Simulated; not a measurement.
# B8Os6Sc2, PBE: a self-consistent calculation at fixed positions

Program: an electronic-structure code (development build), plane waves with its own PAW datasets. The cell matches entry 1511504 of the Crystallography Open Database, at 0.993 times its volume per atom.

## Input

Lengths are in Å, energies in eV and positions fractional. Keys for the starting density, mixing and convergence are left out.

```yaml
crystal:
  lattice:
    - [2.943079, 0.0, 0.0]
    - [1.47154, -5.884064, 0.0]
    - [0.0, 0.0, -9.794968]
  atoms:
    - { symbol: B, position: [0.646, 0.708, 0.75] }
    - { symbol: B, position: [0.354, 0.292, 0.25] }
    - { symbol: Os, position: [0.2014, 0.5972, 0.3918] }
    - { symbol: Os, position: [0.7986, 0.4028, 0.8918] }
    - { symbol: Os, position: [0.7986, 0.4028, 0.6082] }
    - { symbol: Os, position: [0.2014, 0.5972, 0.1082] }
    - { symbol: B, position: [0.368, 0.264, 0.75] }
    - { symbol: B, position: [0.632, 0.736, 0.25] }
    - { symbol: Sc, position: [0.5, 0.0, 0.0] }
    - { symbol: Sc, position: [0.5, 0.0, 0.5] }
    - { symbol: B, position: [0.153, 0.694, 0.892] }
    - { symbol: B, position: [0.847, 0.306, 0.392] }
    - { symbol: B, position: [0.847, 0.306, 0.108] }
    - { symbol: B, position: [0.153, 0.694, 0.608] }
    - { symbol: Os, position: [0.0106, 0.9788, 0.75] }
    - { symbol: Os, position: [0.9894, 0.0212, 0.25] }
kpoints:
  mp_grid: { grid: [6, 3, 2], shift: [0.0, 0.0, 0.0] }
magnetization:
  spin_polarized: false
scf:
  occupations: { method: fermi_dirac }
  lower_state_search: "off"
hamiltonian:
  pseudopotentials: { kind: paw }
  xc: pbe
basis:
  ecutwfc: 420
```

## Result

- Free energy: -73833.2862 eV per cell, -4614.5804 eV per atom (its zero depends on the PAW datasets)
- Energy extrapolated to zero smearing: -73833.2306 eV per cell
- Valence electrons: 142
- k-points at the start of the run: 20
- Spin: not polarised

Electrons near each atom are the smooth valence density's integral over a sphere (radii in Å: B 1.15, Os 1.40, Sc 1.40). The spheres may overlap, only waves up to 11 Å⁻¹ are summed, and the values aren't ionic charges.

| Atom | Electrons |
|---|---|
| B 1 | 3.25 |
| B 2 | 3.25 |
| Os 3 | 15.32 |
| Os 4 | 15.32 |
| Os 5 | 15.32 |
| Os 6 | 15.32 |
| B 7 | 3.37 |
| B 8 | 3.37 |
| Sc 9 | 9.85 |
| Sc 10 | 9.85 |
| B 11 | 3.19 |
| B 12 | 3.19 |
| B 13 | 3.19 |
| B 14 | 3.19 |
| Os 15 | 15.46 |
| Os 16 | 15.46 |

Long-wave Fourier components of the smooth valence density, as its integral over the cell times exp(-iG·r), in electrons:

| h k l | d, Å | Re | Im |
|---|---|---|---|
| 0 1 0 | 5.884 | -4.10 | 0.00 |
| 0 1 1 | 5.044 | 9.99 | 0.00 |
| 0 1 -1 | 5.044 | -9.99 | 0.00 |
| 0 0 2 | 4.897 | -4.48 | 0.00 |
| 0 1 2 | 3.764 | -13.5 | 0.00 |
| 0 1 -2 | 3.764 | -13.5 | 0.00 |
| 0 2 0 | 2.942 | 32.8 | 0.00 |
| 1 0 0 | 2.855 | 15.2 | 0.00 |
| 1 1 0 | 2.855 | 15.3 | 0.00 |
| 0 1 3 | 2.855 | 15.6 | 0.00 |
| 0 1 -3 | 2.855 | -15.6 | 0.00 |
| 0 2 1 | 2.818 | -21.8 | 0.00 |
| 0 2 -1 | 2.818 | 21.8 | 0.00 |
| 1 0 1 | 2.741 | -16.2 | 0.00 |

This state isn't known to be the ground state.
